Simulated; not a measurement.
# Cd2Hg2O4, a composed functional: a self-consistent calculation at fixed positions

Program: an electronic-structure code (development build), plane waves with its own PAW datasets. The cell is strained, with displaced atoms. It was generated, and needn't be a real material.

## Input

Lengths are in Å, energies in eV and positions fractional. Keys for the starting density, mixing and convergence are left out.

```yaml
crystal:
  lattice:
    - [2.972074, 5.176525, 0.011461]
    - [2.932831, -1.703026, 0.001914]
    - [-2.832799, -1.744139, -5.801825]
  atoms:
    - { symbol: Cd, position: [0.971681, 0.985414, 0.961451] }
    - { symbol: Cd, position: [0.50221, 0.511505, 0.9725] }
    - { symbol: Hg, position: [0.504894, 0.925991, 0.503177] }
    - { symbol: Hg, position: [0.971026, 0.570867, 0.474204] }
    - { symbol: O, position: [0.310722, 0.582831, 0.210834] }
    - { symbol: O, position: [0.723226, 0.095637, 0.175141] }
    - { symbol: O, position: [0.252025, 0.879503, 0.844221] }
    - { symbol: O, position: [0.728972, 0.346081, 0.784198] }
kpoints:
  mp_grid: { grid: [4, 6, 3], shift: [0.0, 0.5, 0.0] }
magnetization:
  spin_polarized: false
scf:
  occupations: { method: gaussian, width: 0.0127 }
  lower_state_search: "off"
hamiltonian:
  pseudopotentials: { kind: paw }
  xc:
    exchange: { pbe: { weight: 1.0, kappa: 0.9, mu: 0.1487 } }
    correlation: pbe
basis:
  ecutwfc: 420
```

## Result

- Free energy: -46029.5584 eV per cell, -5753.6948 eV per atom (its zero depends on the PAW datasets)
- Energy extrapolated to zero smearing: -46029.5584 eV per cell
- Valence electrons: 104
- k-points at the start of the run: 36
- Spin: not polarised

Electrons near each atom are the smooth valence density's integral over a sphere (radii in Å: Cd 1.40, Hg 1.40, O 0.95). The spheres may overlap, only waves up to 11 Å⁻¹ are summed, and the values aren't ionic charges.

| Atom | Electrons |
|---|---|
| Cd 1 | 18.84 |
| Cd 2 | 19.08 |
| Hg 3 | 19.05 |
| Hg 4 | 18.49 |
| O 5 | 5.64 |
| O 6 | 5.55 |
| O 7 | 5.60 |
| O 8 | 5.70 |

Long-wave Fourier components of the smooth valence density, as its integral over the cell times exp(-iG·r), in electrons:

| h k l | d, Å | Re | Im |
|---|---|---|---|
| 0 0 1 | 5.795 | 8.40 | 4.47 |
| 1 0 0 | 5.322 | -4.35 | 7.10 |
| 1 0 -1 | 5.291 | 0.04 | -1.21 |
| 0 1 0 | 3.270 | 0.36 | 13.0 |
| 1 0 1 | 3.254 | -2.03 | -0.47 |
| 0 1 -1 | 3.239 | 0.55 | -12.8 |
| 1 0 -2 | 3.233 | -1.33 | -3.71 |
| 2 0 -1 | 2.984 | -6.83 | -2.18 |
| 1 -1 0 | 2.955 | -4.15 | 1.91 |
| 1 1 -1 | 2.942 | 41.5 | -3.79 |
| 0 0 2 | 2.898 | 35.5 | 14.2 |
| 2 0 0 | 2.661 | 30.7 | 7.77 |
| 2 0 -2 | 2.645 | 55.1 | -5.70 |
| 1 -1 -1 | 2.645 | 28.9 | -1.08 |

This state isn't known to be the ground state.
